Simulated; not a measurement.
# Pd, a composed functional: a self-consistent calculation at fixed positions

Program: an electronic-structure code (development build), plane waves with its own PAW datasets. The system is an isolated atom, molecule or cluster in a periodic box.

## Input

Lengths are in Å, energies in eV and positions fractional. Keys for the starting density, mixing and convergence are left out.

```yaml
crystal:
  lattice:
    - [8.23594, 0.0, 0.0]
    - [0.0, 8.23594, 0.0]
    - [0.0, 0.0, 8.23594]
  atoms:
    - { symbol: Pd, position: [0.5, 0.5, 0.5], spin: 2.0 }
kpoints:
  mp_grid: { grid: [1, 1, 1], shift: [0, 0, 0] }
magnetization:
  spin_polarized: true
scf:
  occupations: { method: fermi_dirac, width: 0.0399 }
hamiltonian:
  pseudopotentials: { kind: paw }
  xc: { exchange: pbe, correlation: pbe, exx: { coeff: 0.422 } }
basis:
  ecutwfc: 420
```

## Result

- Free energy: -6973.5101 eV per cell, -6973.5101 eV per atom (its zero depends on the PAW datasets)
- Valence electrons: 18
- k-points at the start of the run: 1
- Spin: collinear, with every site's spin moment under 0.01 μB

Electrons near each atom are the smooth valence density's integral over a sphere (radii in Å: Pd 1.40). The spheres may overlap, only waves up to 11 Å⁻¹ are summed, and the values aren't ionic charges.

| Atom | Electrons |
|---|---|
| Pd 1 | 17.09 |

Long-wave Fourier components of the smooth valence density, as its integral over the cell times exp(-iG·r), in electrons:

| h k l | d, Å | Re | Im |
|---|---|---|---|
| 0 0 1 | 8.236 | -16.9 | 0.00 |
| 0 1 0 | 8.236 | -16.9 | 0.00 |
| 1 0 0 | 8.236 | -16.9 | 0.00 |
| 0 1 1 | 5.824 | 16.0 | 0.00 |
| 0 1 -1 | 5.824 | 16.0 | 0.00 |
| 1 0 1 | 5.824 | 16.0 | 0.00 |
| 1 0 -1 | 5.824 | 16.0 | 0.00 |
| 1 1 0 | 5.824 | 16.0 | 0.00 |
| 1 -1 0 | 5.824 | 16.0 | 0.00 |
| 1 1 1 | 4.755 | -15.1 | 0.00 |
| 1 1 -1 | 4.755 | -15.1 | 0.00 |
| 1 -1 1 | 4.755 | -15.1 | 0.00 |
| 1 -1 -1 | 4.755 | -15.1 | 0.00 |
| 0 0 2 | 4.118 | 14.3 | 0.00 |

This state isn't known to be the ground state.
